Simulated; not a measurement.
# La2S2O2Ag2, B3LYP: a self-consistent calculation at fixed positions

Program: an electronic-structure code (development build), plane waves with its own PAW datasets. The cell is strained, with displaced atoms. It was generated, and needn't be a real material.

## Input

Lengths are in Å, energies in eV and positions fractional. Keys for the starting density, mixing and convergence are left out.

```yaml
crystal:
  lattice:
    - [3.969647, -0.023702, -0.055199]
    - [-0.023702, 4.08035, 0.00415]
    - [-0.123007, 0.009249, 9.127968]
  atoms:
    - { symbol: La, position: [0.24298, 0.257087, 0.139338] }
    - { symbol: La, position: [0.764239, 0.787619, 0.868725] }
    - { symbol: S, position: [0.220136, 0.24507, 0.712967] }
    - { symbol: S, position: [0.746261, 0.696852, 0.301743] }
    - { symbol: O, position: [0.765928, 0.270864, 0.005871] }
    - { symbol: O, position: [0.230065, 0.736404, 0.010037] }
    - { symbol: Ag, position: [0.750191, 0.26071, 0.499648] }
    - { symbol: Ag, position: [0.257211, 0.749385, 0.485818] }
kpoints:
  mp_grid: { grid: [3, 3, 1], shift: [0, 0, 0] }
magnetization:
  spin_polarized: false
scf:
  occupations: { method: fermi_dirac, width: 0.0801 }
hamiltonian:
  pseudopotentials: { kind: paw }
  xc: b3lyp
basis:
  ecutwfc: 420
```

## Result

The hybrid ran on the mesh above. Its free energy and density were then corrected to a 5×5×2 mesh, by adding the change that a BLYP run showed between the two meshes.

- Free energy: -30702.8839 eV per cell, -3837.8605 eV per atom (its zero depends on the PAW datasets)
- Valence electrons: 84
- k-points at the start of the run: 5
- Spin: not polarised

Electrons near each atom are the smooth valence density's integral over a sphere (radii in Å: La 1.40, S 1.32, O 0.95, Ag 1.40). The spheres may overlap, only waves up to 11 Å⁻¹ are summed, and the values aren't ionic charges.

| Atom | Electrons |
|---|---|
| La 1 | 8.30 |
| La 2 | 8.25 |
| S 3 | 5.33 |
| S 4 | 5.40 |
| O 5 | 5.79 |
| O 6 | 5.79 |
| Ag 7 | 18.08 |
| Ag 8 | 18.07 |

Long-wave Fourier components of the smooth valence density, as its integral over the cell times exp(-iG·r), in electrons:

| h k l | d, Å | Re | Im |
|---|---|---|---|
| 0 0 1 | 9.125 | -14.6 | -2.40 |
| 0 0 2 | 4.563 | 33.1 | 2.50 |
| 0 1 0 | 4.080 | -2.25 | -0.36 |
| 1 0 0 | 3.968 | 1.94 | 0.05 |
| 0 1 1 | 3.727 | 1.06 | 2.35 |
| 0 1 -1 | 3.722 | 0.91 | -2.55 |
| 1 0 -1 | 3.676 | 4.77 | -1.09 |
| 1 0 1 | 3.603 | -0.47 | 0.72 |
| 0 1 2 | 3.044 | -14.2 | 1.31 |
| 0 0 3 | 3.042 | -18.8 | -4.93 |
| 0 1 -2 | 3.039 | 11.5 | 0.00 |
| 1 0 -2 | 3.036 | 9.08 | 1.19 |
| 1 0 2 | 2.954 | -8.57 | 0.59 |
| 1 -1 0 | 2.862 | -21.3 | -0.03 |

This state isn't known to be the ground state.
